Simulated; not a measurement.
# S2Au4, r2SCAN: a self-consistent calculation at fixed positions

Program: an electronic-structure code (development build), plane waves with its own PAW datasets. The cell is strained, with displaced atoms. It was generated, and needn't be a real material.

## Input

Lengths are in Å, energies in eV and positions fractional. Keys for the starting density, mixing and convergence are left out.

```yaml
crystal:
  lattice:
    - [5.034199, 0.000256, -0.002496]
    - [0.000256, 5.032308, 0.001618]
    - [-0.002496, 0.001618, 5.03795]
  atoms:
    - { symbol: S, position: [0.00779, 0.988637, 0.986246] }
    - { symbol: S, position: [0.51211, 0.480623, 0.510885] }
    - { symbol: Au, position: [0.256645, 0.253588, 0.271976] }
    - { symbol: Au, position: [0.255608, 0.726228, 0.757282] }
    - { symbol: Au, position: [0.736786, 0.746478, 0.269351] }
    - { symbol: Au, position: [0.746424, 0.228415, 0.759198] }
kpoints:
  mp_grid: { grid: [4, 4, 4], shift: [0.0, 0.0, 0.0] }
magnetization:
  spin_polarized: false
scf:
  occupations: { method: fermi_dirac }
  lower_state_search: "off"
hamiltonian:
  pseudopotentials: { kind: paw }
  xc: r2scan
basis:
  ecutwfc: 500
```

## Result

- Free energy: -54465.0198 eV per cell, -9077.5033 eV per atom (its zero depends on the PAW datasets)
- Energy extrapolated to zero smearing: -54465.0198 eV per cell
- Valence electrons: 88
- k-points at the start of the run: 36
- Spin: not polarised

Electrons near each atom are the smooth valence density's integral over a sphere (radii in Å: S 1.32, Au 1.40). The spheres may overlap, only waves up to 11 Å⁻¹ are summed, and the values aren't ionic charges.

| Atom | Electrons |
|---|---|
| S 1 | 6.13 |
| S 2 | 6.51 |
| Au 3 | 18.13 |
| Au 4 | 18.20 |
| Au 5 | 18.10 |
| Au 6 | 18.28 |

Long-wave Fourier components of the smooth valence density, as the integral over the cell of the density times exp(-iG·r), in electrons:

| h k l | d, Å | Re | Im |
|---|---|---|---|
| 0 0 1 | 5.038 | -2.47 | 0.90 |
| 1 0 0 | 5.034 | -2.87 | 0.08 |
| 0 1 0 | 5.032 | -0.91 | -0.24 |
| 1 0 -1 | 3.563 | 6.62 | -0.99 |
| 0 1 1 | 3.562 | 6.57 | 1.18 |
| 1 0 1 | 3.559 | 6.61 | 0.95 |
| 1 1 0 | 3.559 | 6.30 | 3.29 |
| 0 1 -1 | 3.559 | 6.45 | 0.19 |
| 1 -1 0 | 3.559 | 6.67 | 3.47 |
| 1 -1 -1 | 2.908 | -1.21 | 45.1 |
| 1 1 -1 | 2.907 | 7.68 | -45.3 |
| 1 1 1 | 2.907 | 0.59 | 45.6 |
| 1 -1 1 | 2.905 | -6.97 | -44.4 |
| 0 0 2 | 2.519 | -34.9 | 7.15 |

This state isn't known to be the ground state.
